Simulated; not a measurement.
# As2Se2Cs2, LDA: a self-consistent calculation at fixed positions

Program: an electronic-structure code (development build), plane waves with its own PAW datasets. The cell is a known structure type with other elements put in, at an estimated volume. It was generated, and needn't be a real material.

## Input

Lengths are in Å, energies in eV and positions fractional. Keys for the starting density, mixing and convergence are left out.

```yaml
crystal:
  lattice:
    - [4.411322, 0.0, 0.0]
    - [0.0, 4.411322, 0.0]
    - [0.0, 0.0, 9.275855]
  atoms:
    - { symbol: As, position: [0.0, 0.0, 0.0] }
    - { symbol: As, position: [0.5, 0.5, 0.0] }
    - { symbol: Se, position: [0.5, 0.0, 0.6315] }
    - { symbol: Se, position: [0.0, 0.5, 0.3685] }
    - { symbol: Cs, position: [0.5, 0.0, 0.2696] }
    - { symbol: Cs, position: [0.0, 0.5, 0.7304] }
kpoints:
  mp_grid: { grid: [4, 4, 2], shift: [0.0, 0.0, 0.5] }
magnetization:
  spin_polarized: false
scf:
  occupations: { method: fermi_dirac }
  lower_state_search: "off"
hamiltonian:
  pseudopotentials: { kind: paw }
  xc: lda
basis:
  ecutwfc: 420
```

## Result

- Free energy: -31321.5202 eV per cell, -5220.2534 eV per atom (its zero depends on the PAW datasets)
- Energy extrapolated to zero smearing: -31321.3491 eV per cell
- Valence electrons: 80
- k-points at the start of the run: 6
- Spin: not polarised

Electrons near each atom are the smooth valence density's integral over a sphere (radii in Å: As 1.40, Se 1.40, Cs 1.40). The spheres may overlap, only waves up to 11 Å⁻¹ are summed, and the values aren't ionic charges.

| Atom | Electrons |
|---|---|
| As 1 | 13.61 |
| As 2 | 13.61 |
| Se 3 | 14.74 |
| Se 4 | 14.74 |
| Cs 5 | 6.75 |
| Cs 6 | 6.75 |

Long-wave Fourier components of the smooth valence density, as its integral over the cell times exp(-iG·r), in electrons:

| h k l | d, Å | Re | Im |
|---|---|---|---|
| 0 0 1 | 9.276 | 5.76 | 0.00 |
| 0 0 2 | 4.638 | 11.9 | 0.00 |
| 0 1 1 | 3.984 | 0.00 | 9.40 |
| 0 1 -1 | 3.984 | 0.00 | -9.40 |
| 1 0 1 | 3.984 | 0.00 | -9.40 |
| 1 0 -1 | 3.984 | 0.00 | 9.40 |
| 0 1 2 | 3.196 | 0.00 | -20.9 |
| 0 1 -2 | 3.196 | 0.00 | 20.9 |
| 1 0 2 | 3.196 | 0.00 | 20.9 |
| 1 0 -2 | 3.196 | 0.00 | -20.9 |
| 1 1 0 | 3.119 | -8.26 | 0.00 |
| 1 -1 0 | 3.119 | -8.26 | 0.00 |
| 0 0 3 | 3.092 | 40.0 | 0.00 |
| 1 1 1 | 2.957 | 34.9 | 0.00 |

This state isn't known to be the ground state.
